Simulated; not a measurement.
# Ba4Ge2B2N2, a composed functional: a self-consistent calculation at fixed positions

Program: an electronic-structure code (development build), plane waves with its own PAW datasets. The cell is a known structure type with other elements put in, then strained and with its atoms displaced. It was generated, and needn't be a real material.

## Input

Lengths are in Å, energies in eV and positions fractional. Keys for the starting density, mixing and convergence are left out.

```yaml
crystal:
  lattice:
    - [6.824265, 0.026355, 0.029432]
    - [0.015306, 3.958007, -0.014305]
    - [-2.800066, -0.040898, 8.294866]
  atoms:
    - { symbol: Ba, position: [0.800734, 0.262052, 0.069273] }
    - { symbol: Ba, position: [0.194716, 0.720664, 0.947586] }
    - { symbol: Ba, position: [0.81172, 0.221156, 0.616212] }
    - { symbol: Ba, position: [0.172377, 0.736118, 0.366013] }
    - { symbol: Ge, position: [0.367647, 0.204096, 0.72285] }
    - { symbol: Ge, position: [0.658599, 0.734122, 0.265544] }
    - { symbol: B, position: [0.465314, 0.268412, 0.248963] }
    - { symbol: B, position: [0.516155, 0.721503, 0.738839] }
    - { symbol: "N", position: [0.189769, 0.247059, 0.180615] }
    - { symbol: "N", position: [0.790937, 0.748248, 0.821851] }
kpoints:
  mp_grid: { grid: [3, 5, 2], shift: [0.5, 0.0, 0.5] }
magnetization:
  spin_polarized: false
scf:
  occupations: { method: methfessel_paxton, width: 0.078 }
  lower_state_search: "off"
hamiltonian:
  pseudopotentials: { kind: paw }
  xc: { exchange: r2scan, correlation: pbesol }
basis:
  ecutwfc: 500
```

## Result

- Free energy: -33604.8618 eV per cell, -3360.4862 eV per atom (its zero depends on the PAW datasets)
- Energy extrapolated to zero smearing: -33604.8620 eV per cell
- Valence electrons: 84
- k-points at the start of the run: 15
- Spin: not polarised

Electrons near each atom are the smooth valence density's integral over a sphere (radii in Å: Ba 1.40, Ge 1.40, B 1.15, N 1.02). The spheres may overlap, only waves up to 11 Å⁻¹ are summed, and the values aren't ionic charges.

| Atom | Electrons |
|---|---|
| Ba 1 | 7.51 |
| Ba 2 | 7.45 |
| Ba 3 | 7.42 |
| Ba 4 | 7.46 |
| Ge 5 | 13.10 |
| Ge 6 | 13.09 |
| B 7 | 2.50 |
| B 8 | 2.58 |
| N 9 | 4.84 |
| N 10 | 4.77 |

Long-wave Fourier components of the smooth valence density, as its integral over the cell times exp(-iG·r), in electrons:

| h k l | d, Å | Re | Im |
|---|---|---|---|
| 0 0 1 | 8.307 | 4.24 | -1.64 |
| 1 0 0 | 6.475 | -6.27 | 1.59 |
| 1 0 -1 | 6.131 | -3.11 | 2.73 |
| 1 0 1 | 4.468 | 10.2 | -2.68 |
| 0 0 2 | 4.153 | -23.4 | -2.67 |
| 1 0 -2 | 4.140 | 12.0 | -2.46 |
| 0 1 0 | 3.958 | 0.70 | 0.39 |
| 0 1 -1 | 3.583 | -15.2 | -3.52 |
| 0 1 1 | 3.563 | 11.5 | 5.68 |
| 2 0 -1 | 3.402 | 21.3 | -4.25 |
| 1 1 0 | 3.385 | -9.86 | -0.67 |
| 1 -1 0 | 3.369 | 7.46 | -2.85 |
| 1 1 -1 | 3.341 | 9.91 | 0.82 |
| 1 -1 -1 | 3.310 | -11.7 | 3.74 |

This state isn't known to be the ground state.
